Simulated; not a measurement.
# F12V2Hg2, r2SCAN: a self-consistent calculation at fixed positions

Program: an electronic-structure code (development build), plane waves with its own PAW datasets. The cell is a known structure type with other elements put in, at an estimated volume. It was generated, and needn't be a real material.

## Input

Lengths are in Å, energies in eV and positions fractional. Keys for the starting density, mixing and convergence are left out.

```yaml
crystal:
  lattice:
    - [4.98826, 0.0, 0.0]
    - [0.0, 4.98826, 0.0]
    - [0.0, 0.0, 9.592332]
  atoms:
    - { symbol: F, position: [0.733, 0.733, 0.0] }
    - { symbol: F, position: [0.267, 0.733, 0.5] }
    - { symbol: F, position: [0.267, 0.267, 0.0] }
    - { symbol: F, position: [0.733, 0.267, 0.5] }
    - { symbol: F, position: [0.812, 0.188, 0.135] }
    - { symbol: F, position: [0.812, 0.812, 0.635] }
    - { symbol: F, position: [0.188, 0.812, 0.135] }
    - { symbol: F, position: [0.188, 0.188, 0.635] }
    - { symbol: F, position: [0.812, 0.812, 0.365] }
    - { symbol: F, position: [0.812, 0.188, 0.865] }
    - { symbol: F, position: [0.188, 0.188, 0.365] }
    - { symbol: F, position: [0.188, 0.812, 0.865] }
    - { symbol: V, position: [0.0, 0.0, 0.0], spin: 2.0 }
    - { symbol: V, position: [0.0, 0.0, 0.5], spin: 2.0 }
    - { symbol: Hg, position: [0.5, 0.5, 0.25] }
    - { symbol: Hg, position: [0.5, 0.5, 0.75] }
kpoints:
  mp_grid: { grid: [4, 4, 2], shift: [0.0, 0.0, 0.5] }
magnetization:
  spin_polarized: true
scf:
  occupations: { method: cold, width: 0.0212 }
hamiltonian:
  pseudopotentials: { kind: paw }
  xc: r2scan
basis:
  ecutwfc: 500
```

## Result

- Free energy: -43211.1793 eV per cell, -2700.6987 eV per atom (its zero depends on the PAW datasets)
- Energy extrapolated to zero smearing: -43211.1792 eV per cell
- Valence electrons: 150
- k-points at the start of the run: 6
- Spin: collinear
- Total spin moment of the cell: about 2.0 μB

Electrons near each atom are the smooth valence density's integral over a sphere (radii in Å: F 0.96, V 1.40, Hg 1.40). The spheres may overlap, only waves up to 11 Å⁻¹ are summed, and the values aren't ionic charges. The spin moments are the program's own, from other spheres that don't overlap.

| Atom | Electrons | Spin moment, μB |
|---|---|---|
| F 1 | 6.69 | 0.00 |
| F 2 | 6.69 | 0.00 |
| F 3 | 6.69 | 0.00 |
| F 4 | 6.69 | 0.00 |
| F 5 | 6.71 | 0.00 |
| F 6 | 6.71 | 0.00 |
| F 7 | 6.71 | 0.00 |
| F 8 | 6.71 | 0.00 |
| F 9 | 6.71 | 0.00 |
| F 10 | 6.71 | 0.00 |
| F 11 | 6.71 | 0.00 |
| F 12 | 6.71 | 0.00 |
| V 13 | 13.51 | 0.70 |
| V 14 | 13.51 | 0.70 |
| Hg 15 | 18.03 | 0.04 |
| Hg 16 | 18.03 | 0.04 |

Long-wave Fourier components of the smooth valence density, as its integral over the cell times exp(-iG·r), in electrons:

| h k l | d, Å | Re | Im |
|---|---|---|---|
| 0 1 0 | 4.988 | 5.06 | 0.00 |
| 1 0 0 | 4.988 | 5.06 | 0.00 |
| 0 0 2 | 4.796 | 7.69 | 0.00 |
| 1 1 0 | 3.527 | 52.5 | 0.00 |
| 1 -1 0 | 3.527 | 52.5 | 0.00 |
| 0 1 2 | 3.457 | 40.1 | 0.00 |
| 0 1 -2 | 3.457 | 40.1 | 0.00 |
| 1 0 2 | 3.457 | 40.1 | 0.00 |
| 1 0 -2 | 3.457 | 40.1 | 0.00 |
| 1 1 1 | 3.311 | 3.21 | 0.00 |
| 1 1 -1 | 3.311 | 3.21 | 0.00 |
| 1 -1 1 | 3.311 | -3.21 | 0.00 |
| 1 -1 -1 | 3.311 | -3.21 | 0.00 |
| 1 1 2 | 2.841 | -9.00 | 0.00 |

This state isn't known to be the ground state.
